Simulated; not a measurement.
# NOC3H9, a composed functional: a self-consistent calculation at fixed positions

Program: an electronic-structure code (development build), plane waves with its own PAW datasets. The system is an isolated atom, molecule or cluster in a periodic box.

## Input

Lengths are in Å, energies in eV and positions fractional. Keys for the starting density, mixing and convergence are left out.

```yaml
crystal:
  lattice:
    - [11.503978, 0.0, 0.0]
    - [0.0, 12.964943, 0.0]
    - [0.0, 0.0, 12.416674]
  atoms:
    - { symbol: "N", position: [0.551362002, 0.392223278, 0.503764714] }
    - { symbol: O, position: [0.6216108, 0.47706276, 0.534200035] }
    - { symbol: C, position: [0.559891585, 0.57199295, 0.508015342] }
    - { symbol: C, position: [0.539666071, 0.585142296, 0.389129577] }
    - { symbol: C, position: [0.445737224, 0.584623007, 0.569140894] }
    - { symbol: H, position: [0.491129109, 0.387554388, 0.566244418] }
    - { symbol: H, position: [0.603008922, 0.335750089, 0.505458764] }
    - { symbol: H, position: [0.617289256, 0.636071417, 0.534593516] }
    - { symbol: H, position: [0.618249565, 0.548401135, 0.35057543] }
    - { symbol: H, position: [0.473336907, 0.542016564, 0.366800542] }
    - { symbol: H, position: [0.530817058, 0.664249911, 0.369413982] }
    - { symbol: H, position: [0.452628214, 0.558189521, 0.64942457] }
    - { symbol: H, position: [0.420620989, 0.656636882, 0.569021289] }
    - { symbol: H, position: [0.3783892, 0.538938181, 0.528402646] }
kpoints:
  mp_grid: { grid: [1, 1, 1], shift: [0.0, 0.0, 0.0] }
magnetization:
  spin_polarized: false
scf:
  occupations: { method: gaussian, width: 0.0987 }
  lower_state_search: "off"
hamiltonian:
  pseudopotentials: { kind: paw }
  xc: { exchange: pbe, correlation: none }
basis:
  ecutwfc: 420
```

## Result

- Free energy: -1808.7300 eV per cell, -129.1950 eV per atom (its zero depends on the PAW datasets)
- Energy extrapolated to zero smearing: -1808.7300 eV per cell
- Valence electrons: 32
- k-points at the start of the run: 1
- Spin: not polarised

Electrons near each atom are the smooth valence density's integral over a sphere (radii in Å: N 1.02, O 0.95, C 1.06, H 0.66). The spheres may overlap, only waves up to 11 Å⁻¹ are summed, and the values aren't ionic charges.

| Atom | Electrons |
|---|---|
| N 1 | 5.51 |
| O 2 | 5.89 |
| C 3 | 4.72 |
| C 4 | 4.77 |
| C 5 | 4.79 |
| H 6 | 0.93 |
| H 7 | 1.12 |
| H 8 | 0.87 |
| H 9 | 0.83 |
| H 10 | 1.03 |
| H 11 | 0.92 |
| H 12 | 0.92 |
| H 13 | 1.03 |
| H 14 | 0.88 |

Long-wave Fourier components of the smooth valence density, as its integral over the cell times exp(-iG·r), in electrons:

| h k l | d, Å | Re | Im |
|---|---|---|---|
| 0 1 0 | 12.965 | -26.5 | 3.77 |
| 0 0 1 | 12.417 | -28.1 | 0.43 |
| 1 0 0 | 11.504 | -27.3 | 7.18 |
| 0 1 1 | 8.967 | 24.3 | -2.90 |
| 0 1 -1 | 8.967 | 22.3 | -1.89 |
| 1 1 0 | 8.605 | 23.8 | -9.66 |
| 1 -1 0 | 8.605 | 21.1 | -2.82 |
| 1 0 1 | 8.439 | 24.8 | -6.73 |
| 1 0 -1 | 8.439 | 22.8 | -6.61 |
| 1 1 1 | 7.073 | -22.8 | 9.23 |
| 1 1 -1 | 7.073 | -19.3 | 6.72 |
| 1 -1 1 | 7.073 | -18.0 | 2.72 |
| 1 -1 -1 | 7.073 | -18.4 | 4.54 |
| 0 2 0 | 6.482 | 13.9 | -5.80 |

This state isn't known to be the ground state.
